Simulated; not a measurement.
# Fe5Y, r2SCAN +U: a self-consistent calculation at fixed positions

Program: an electronic-structure code (development build), plane waves with its own PAW datasets. The cell is strained, with displaced atoms. It was generated, and needn't be a real material.

## Input

Lengths are in Å, energies in eV and positions fractional. Keys for the starting density, mixing and convergence are left out.

```yaml
crystal:
  lattice:
    - [2.487219, 4.407333, -0.109261]
    - [-2.263972, 4.278441, -0.088855]
    - [-0.017012, -0.095358, 4.064714]
  atoms:
    - { symbol: Fe, position: [0.516658, 0.453119, 0.546584] }
    - { symbol: Fe, position: [0.487894, 0.010966, 0.493691] }
    - { symbol: Fe, position: [0.040577, 0.506249, 0.544489] }
    - { symbol: "Y", position: [0.966134, 0.998128, 0.983272] }
    - { symbol: Fe, position: [0.348863, 0.337188, 0.969989] }
    - { symbol: Fe, position: [0.647302, 0.639498, 0.997737] }
kpoints:
  mp_grid: { grid: [4, 5, 5], shift: [0.0, 0.0, 0.0] }
magnetization:
  spin_polarized: false
scf:
  occupations: { method: fermi_dirac }
  lower_state_search: "off"
hamiltonian:
  pseudopotentials: { kind: paw }
  xc: r2scan
  hubbard:
    projectors: all-electron-ortho-atomic
    sites: [{ species: Fe, l: d, u: 1.9, j: 0.75 }]
basis:
  ecutwfc: 500
```

## Result

- Free energy: -26277.5907 eV per cell, -4379.5984 eV per atom (its zero depends on the PAW datasets)
- Energy extrapolated to zero smearing: -26277.3887 eV per cell
- Valence electrons: 91
- k-points at the start of the run: 51
- Spin: not polarised

Electrons near each atom are the smooth valence density's integral over a sphere (radii in Å: Fe 1.40, Y 1.40). The spheres may overlap, only waves up to 11 Å⁻¹ are summed, and the values aren't ionic charges.

| Atom | Electrons |
|---|---|
| Fe 1 | 16.34 |
| Fe 2 | 16.14 |
| Fe 3 | 16.16 |
| Y 4 | 9.08 |
| Fe 5 | 16.36 |
| Fe 6 | 15.94 |

Eigenvalues of the Hubbard occupation matrices (for one spin):

- Fe 1 3d: 0.61 0.64 0.68 0.70 0.82
- Fe 2 3d: 0.60 0.65 0.70 0.73 0.78
- Fe 3 3d: 0.57 0.63 0.71 0.74 0.81
- Fe 5 3d: 0.57 0.62 0.71 0.78 0.80
- Fe 6 3d: 0.61 0.64 0.69 0.72 0.81

Long-wave Fourier components of the smooth valence density, as its integral over the cell times exp(-iG·r), in electrons:

| h k l | d, Å | Re | Im |
|---|---|---|---|
| 1 1 0 | 4.335 | -14.3 | 7.34 |
| 1 0 0 | 4.258 | -22.5 | -1.64 |
| 0 1 0 | 4.074 | -20.9 | -5.29 |
| 0 0 1 | 4.061 | -5.28 | 10.4 |
| 1 1 -1 | 3.034 | 13.0 | -5.22 |
| 1 0 -1 | 2.982 | 1.38 | 4.23 |
| 0 1 -1 | 2.899 | -0.53 | 10.1 |
| 1 1 1 | 2.898 | 5.57 | -4.47 |
| 1 0 1 | 2.898 | 5.03 | 2.96 |
| 0 1 1 | 2.854 | 4.31 | -4.54 |
| 2 1 0 | 2.528 | 14.4 | 8.97 |
| 1 2 0 | 2.413 | 13.1 | -3.30 |
| 1 -1 0 | 2.373 | 12.9 | -3.50 |
| 2 1 -1 | 2.190 | 28.1 | 1.61 |

This state isn't known to be the ground state.
